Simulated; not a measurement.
# Bi2Fe2O6, PBE: a self-consistent calculation at fixed positions

Program: an electronic-structure code (development build), plane waves with its own PAW datasets. The cell matches entry 2102912 of the Crystallography Open Database, at 1.012 times its volume per atom.

## Input

Lengths are in Å, energies in eV and positions fractional. Keys for the starting density, mixing and convergence are left out.

```yaml
crystal:
  lattice:
    - [2.80745, 4.86264, 0.0]
    - [-2.80745, 4.86264, 0.0]
    - [0.0, -3.24176, 4.658035]
  atoms:
    - { symbol: Bi, position: [0.0, 0.0, 0.0] }
    - { symbol: Bi, position: [0.5, 0.5, 0.5] }
    - { symbol: Fe, position: [0.22083, 0.22083, 0.66249] }
    - { symbol: Fe, position: [0.72083, 0.72083, 0.16249] }
    - { symbol: O, position: [0.40086, 0.52216, 0.85798] }
    - { symbol: O, position: [0.93496, 0.40086, 0.85798] }
    - { symbol: O, position: [0.52216, 0.93496, 0.85798] }
    - { symbol: O, position: [0.43496, 0.02216, 0.35798] }
    - { symbol: O, position: [0.02216, 0.90086, 0.35798] }
    - { symbol: O, position: [0.90086, 0.43496, 0.35798] }
kpoints:
  mp_grid: { grid: [4, 4, 4], shift: [0.0, 0.0, 0.5] }
magnetization:
  spin_polarized: false
scf:
  occupations: { method: fermi_dirac }
  lower_state_search: "off"
hamiltonian:
  pseudopotentials: { kind: paw }
  xc: pbe
basis:
  ecutwfc: 420
```

## Result

- Free energy: -37154.0590 eV per cell, -3715.4059 eV per atom (its zero depends on the PAW datasets)
- Energy extrapolated to zero smearing: -37153.8860 eV per cell
- Valence electrons: 98
- k-points at the start of the run: 10
- Spin: not polarised

Electrons near each atom are the smooth valence density's integral over a sphere (radii in Å: Bi 1.40, Fe 1.40, O 0.95). The spheres may overlap, only waves up to 11 Å⁻¹ are summed, and the values aren't ionic charges.

| Atom | Electrons |
|---|---|
| Bi 1 | 12.61 |
| Bi 2 | 12.61 |
| Fe 3 | 16.02 |
| Fe 4 | 16.02 |
| O 5 | 5.61 |
| O 6 | 5.61 |
| O 7 | 5.61 |
| O 8 | 5.61 |
| O 9 | 5.61 |
| O 10 | 5.61 |

Long-wave Fourier components of the smooth valence density, as its integral over the cell times exp(-iG·r), in electrons:

| h k l | d, Å | Re | Im |
|---|---|---|---|
| 0 1 -1 | 3.991 | -10.2 | 15.9 |
| 1 0 -1 | 3.991 | -10.2 | 15.9 |
| 1 1 0 | 3.991 | -10.2 | -15.9 |
| 1 1 -2 | 2.837 | 26.6 | -8.57 |
| 0 1 1 | 2.837 | 26.6 | 8.57 |
| 1 0 1 | 2.837 | 26.6 | 8.57 |
| 1 -1 0 | 2.807 | 26.9 | 0.00 |
| 1 2 -1 | 2.807 | 26.9 | 0.00 |
| 2 1 -1 | 2.807 | 26.9 | 0.00 |
| 1 2 0 | 2.405 | -8.34 | 6.66 |
| 1 2 -2 | 2.405 | 8.34 | 6.66 |
| 1 -1 1 | 2.405 | -8.34 | 6.66 |
| 1 -1 -1 | 2.405 | 8.34 | 6.66 |
| 2 1 0 | 2.405 | 8.34 | -6.66 |

This state isn't known to be the ground state.
